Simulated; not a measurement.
# Ba2Ti2O6, r2SCAN +U: a self-consistent calculation at fixed positions

Program: an electronic-structure code (development build), plane waves with its own PAW datasets. The cell matches entry 9015616 of the Crystallography Open Database, at 1.002 times its volume per atom.

## Input

Lengths are in Å, energies in eV and positions fractional. Keys for the starting density, mixing and convergence are left out.

```yaml
crystal:
  lattice:
    - [4.00618115, 0.0, 0.0]
    - [0.01097735, 4.00616114, 0.0]
    - [0.02195469, 0.02189465, 8.01230227]
  atoms:
    - { symbol: Ba, position: [0.0, 0.0, 0.0] }
    - { symbol: Ba, position: [0.0, 0.0, 0.5] }
    - { symbol: Ti, position: [0.4847, 0.4847, 0.24235] }
    - { symbol: Ti, position: [0.4847, 0.4847, 0.74235] }
    - { symbol: O, position: [0.5088, 0.5088, 0.00915] }
    - { symbol: O, position: [0.5088, 0.5088, 0.50915] }
    - { symbol: O, position: [0.0183, 0.5088, 0.2544] }
    - { symbol: O, position: [0.0183, 0.5088, 0.7544] }
    - { symbol: O, position: [0.5088, 0.0183, 0.2544] }
    - { symbol: O, position: [0.5088, 0.0183, 0.7544] }
kpoints:
  mp_grid: { grid: [5, 5, 3], shift: [0.0, 0.0, 0.0] }
magnetization:
  spin_polarized: false
scf:
  occupations: { method: fermi_dirac }
hamiltonian:
  pseudopotentials: { kind: paw }
  xc: r2scan
  hubbard:
    projectors: all-electron-ortho-atomic
    sites:
      - { species: Ti, l: d, u_eff: 4.84 }
      - { species: O, l: p, u_eff: 5.24 }
basis:
  ecutwfc: 500
```

## Result

- Free energy: -20348.9484 eV per cell, -2034.8948 eV per atom (its zero depends on the PAW datasets)
- Energy extrapolated to zero smearing: -20348.9484 eV per cell
- Valence electrons: 80
- k-points at the start of the run: 24
- Spin: not polarised

Electrons near each atom are the smooth valence density's integral over a sphere (radii in Å: Ba 1.40, Ti 1.40, O 0.95). The spheres may overlap, only waves up to 11 Å⁻¹ are summed, and the values aren't ionic charges.

| Atom | Electrons |
|---|---|
| Ba 1 | 7.43 |
| Ba 2 | 7.43 |
| Ti 3 | 11.63 |
| Ti 4 | 11.63 |
| O 5 | 5.85 |
| O 6 | 5.85 |
| O 7 | 5.85 |
| O 8 | 5.85 |
| O 9 | 5.85 |
| O 10 | 5.85 |

Eigenvalues of the Hubbard occupation matrices (for one spin):

- Ti 3 3d: 0.13 0.13 0.13 0.28 0.28
- Ti 4 3d: 0.13 0.13 0.13 0.28 0.28
- O 5 2p: 0.82 0.91 0.91
- O 6 2p: 0.82 0.91 0.91
- O 7 2p: 0.82 0.91 0.91
- O 8 2p: 0.82 0.91 0.91
- O 9 2p: 0.82 0.91 0.91
- O 10 2p: 0.82 0.91 0.91

Long-wave Fourier components of the smooth valence density, as its integral over the cell times exp(-iG·r), in electrons:

| h k l | d, Å | Re | Im |
|---|---|---|---|
| 0 0 2 | 4.006 | -16.8 | -1.70 |
| 1 0 0 | 4.006 | -16.8 | -1.70 |
| 0 1 0 | 4.006 | -16.8 | -1.70 |
| 1 0 2 | 2.837 | 10.5 | 4.68 |
| 0 1 2 | 2.837 | 10.5 | 4.68 |
| 1 1 0 | 2.837 | 10.5 | 4.68 |
| 0 1 -2 | 2.829 | 10.5 | 0.00 |
| 1 0 -2 | 2.829 | 10.5 | 0.00 |
| 1 -1 0 | 2.829 | 10.5 | 0.00 |
| 1 1 2 | 2.319 | 14.8 | -8.30 |
| 1 1 -2 | 2.311 | 14.8 | -2.78 |
| 1 -1 2 | 2.311 | 14.8 | -2.78 |
| 1 -1 -2 | 2.311 | 14.8 | 2.78 |
| 0 0 4 | 2.003 | 29.5 | -1.05 |

This state isn't known to be the ground state.
